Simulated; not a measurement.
# B4W4Co4, PBE: a self-consistent calculation at fixed positions

Program: an electronic-structure code (development build), plane waves with its own PAW datasets. The cell is disordered. It was generated, and needn't be a real material.

## Input

Lengths are in Å, energies in eV and positions fractional. Keys for the starting density, mixing and convergence are left out.

```yaml
crystal:
  lattice:
    - [4.813689, 0.051734, -0.249054]
    - [-0.634596, 5.379306, -0.475863]
    - [0.610382, 0.818367, 5.298968]
  atoms:
    - { symbol: B, position: [0.584503, 0.980827, 0.475954] }
    - { symbol: B, position: [0.049063, 0.760503, 0.062622] }
    - { symbol: B, position: [0.364881, 0.890879, 0.930184] }
    - { symbol: B, position: [0.204619, 0.110074, 0.618166] }
    - { symbol: W, position: [0.617024, 0.164107, 0.123276] }
    - { symbol: W, position: [0.818106, 0.885355, 0.774558] }
    - { symbol: W, position: [0.012115, 0.450689, 0.311211] }
    - { symbol: W, position: [0.609376, 0.325042, 0.662599] }
    - { symbol: Co, position: [0.097744, 0.493696, 0.736359] }
    - { symbol: Co, position: [0.412167, 0.538457, 0.006122] }
    - { symbol: Co, position: [0.564544, 0.651813, 0.356756] }
    - { symbol: Co, position: [0.029573, 0.008543, 0.309876] }
kpoints:
  mp_grid: { grid: [4, 4, 4], shift: [0.0, 0.0, 0.5] }
magnetization:
  spin_polarized: false
scf:
  occupations: { method: fermi_dirac }
  lower_state_search: "off"
hamiltonian:
  pseudopotentials: { kind: paw }
  xc: pbe
basis:
  ecutwfc: 420
```

## Result

- Free energy: -62659.4979 eV per cell, -5221.6248 eV per atom (its zero depends on the PAW datasets)
- Energy extrapolated to zero smearing: -62659.3126 eV per cell
- Valence electrons: 136
- k-points at the start of the run: 32
- Spin: not polarised

Electrons near each atom are the smooth valence density's integral over a sphere (radii in Å: B 1.15, W 1.40, Co 1.39). The spheres may overlap, only waves up to 11 Å⁻¹ are summed, and the values aren't ionic charges.

| Atom | Electrons |
|---|---|
| B 1 | 3.41 |
| B 2 | 3.45 |
| B 3 | 3.08 |
| B 4 | 2.95 |
| W 5 | 12.92 |
| W 6 | 12.85 |
| W 7 | 12.82 |
| W 8 | 12.93 |
| Co 9 | 17.13 |
| Co 10 | 17.72 |
| Co 11 | 17.23 |
| Co 12 | 17.32 |

Long-wave Fourier components of the smooth valence density, as the integral over the cell of the density times exp(-iG·r), in electrons:

| h k l | d, Å | Re | Im |
|---|---|---|---|
| 0 1 0 | 5.400 | -19.2 | 1.65 |
| 0 0 1 | 5.376 | -1.22 | -7.84 |
| 1 0 0 | 4.784 | -1.28 | 6.21 |
| 0 1 1 | 3.925 | -1.14 | -10.0 |
| 1 -1 0 | 3.784 | 11.4 | 17.5 |
| 0 1 -1 | 3.705 | -6.95 | 11.2 |
| 1 0 1 | 3.704 | -10.2 | -5.05 |
| 1 0 -1 | 3.457 | -13.7 | -10.1 |
| 1 1 0 | 3.408 | 14.4 | 11.9 |
| 1 -1 1 | 3.115 | -2.80 | -8.38 |
| 1 -1 -1 | 3.073 | -4.29 | 18.0 |
| 1 1 1 | 2.997 | -14.4 | 2.10 |
| 1 1 -1 | 2.773 | 30.2 | 32.1 |
| 0 2 0 | 2.700 | 29.9 | -7.10 |

This state isn't known to be the ground state. Spin polarisation was switched off, and a magnetic state may lie much lower.
